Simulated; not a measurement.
# KF6Rb2, r2SCAN: a self-consistent calculation at fixed positions

Program: an electronic-structure code (development build), plane waves with its own PAW datasets. The cell is a crystal's, with a point defect. It was generated, and needn't be a real material.

## Input

Lengths are in Å, energies in eV and positions fractional. Keys for the starting density, mixing and convergence are left out.

```yaml
crystal:
  lattice:
    - [0.009901, 4.315583, 4.339863]
    - [4.321307, 0.008666, 4.341098]
    - [4.338591, 4.334103, -0.008618]
  atoms:
    - { symbol: K, position: [0.492789, 0.552913, 0.505199] }
    - { symbol: F, position: [0.835177, 0.20917, 0.226735] }
    - { symbol: F, position: [0.239783, 0.77369, 0.210615] }
    - { symbol: F, position: [0.239999, 0.765892, 0.786728] }
    - { symbol: F, position: [0.777647, 0.210952, 0.742004] }
    - { symbol: F, position: [0.198347, 0.236925, 0.775539] }
    - { symbol: F, position: [0.79008, 0.818979, 0.243699] }
    - { symbol: Rb, position: [0.274488, 0.235176, 0.222919] }
    - { symbol: Rb, position: [0.749086, 0.784674, 0.746415] }
kpoints:
  mp_grid: { grid: [4, 4, 4], shift: [0.5, 0.5, 0.5] }
magnetization:
  spin_polarized: false
scf:
  occupations: { method: fermi_dirac }
  lower_state_search: "off"
hamiltonian:
  pseudopotentials: { kind: paw }
  xc: r2scan
total_charge: 2
basis:
  ecutwfc: 500
```

## Result

- Free energy: -12952.2407 eV per cell, -1439.1379 eV per atom (its zero depends on the PAW datasets)
- Energy extrapolated to zero smearing: -12951.8039 eV per cell
- Valence electrons: 67
- k-points at the start of the run: 32
- Spin: not polarised

Electrons near each atom are the smooth valence density's integral over a sphere (radii in Å: K 1.40, F 0.96, Rb 1.40). The spheres may overlap, only waves up to 11 Å⁻¹ are summed, and the values aren't ionic charges.

| Atom | Electrons |
|---|---|
| K 1 | 7.94 |
| F 2 | 6.31 |
| F 3 | 6.34 |
| F 4 | 6.38 |
| F 5 | 6.37 |
| F 6 | 6.31 |
| F 7 | 6.33 |
| Rb 8 | 7.40 |
| Rb 9 | 7.41 |

Long-wave Fourier components of the smooth valence density, as its integral over the cell times exp(-iG·r), in electrons:

| h k l | d, Å | Re | Im |
|---|---|---|---|
| 0 0 1 | 5.017 | -1.08 | 0.39 |
| 1 1 1 | 5.004 | -2.01 | 1.09 |
| 0 1 0 | 4.990 | 3.40 | 1.87 |
| 1 0 0 | 4.988 | 0.83 | -1.06 |
| 1 1 0 | 4.345 | 8.41 | -0.77 |
| 0 1 1 | 4.325 | 6.82 | -3.55 |
| 1 0 1 | 4.320 | 6.42 | -4.94 |
| 1 0 -1 | 3.068 | 4.79 | -2.37 |
| 0 1 -1 | 3.067 | 3.80 | 0.60 |
| 1 1 2 | 3.066 | 2.60 | -4.46 |
| 1 2 1 | 3.063 | 4.63 | 2.36 |
| 2 1 1 | 3.060 | 4.40 | -6.39 |
| 1 -1 0 | 3.047 | 4.26 | 8.05 |
| 1 1 -1 | 2.622 | -5.49 | 0.96 |

This state isn't known to be the ground state.
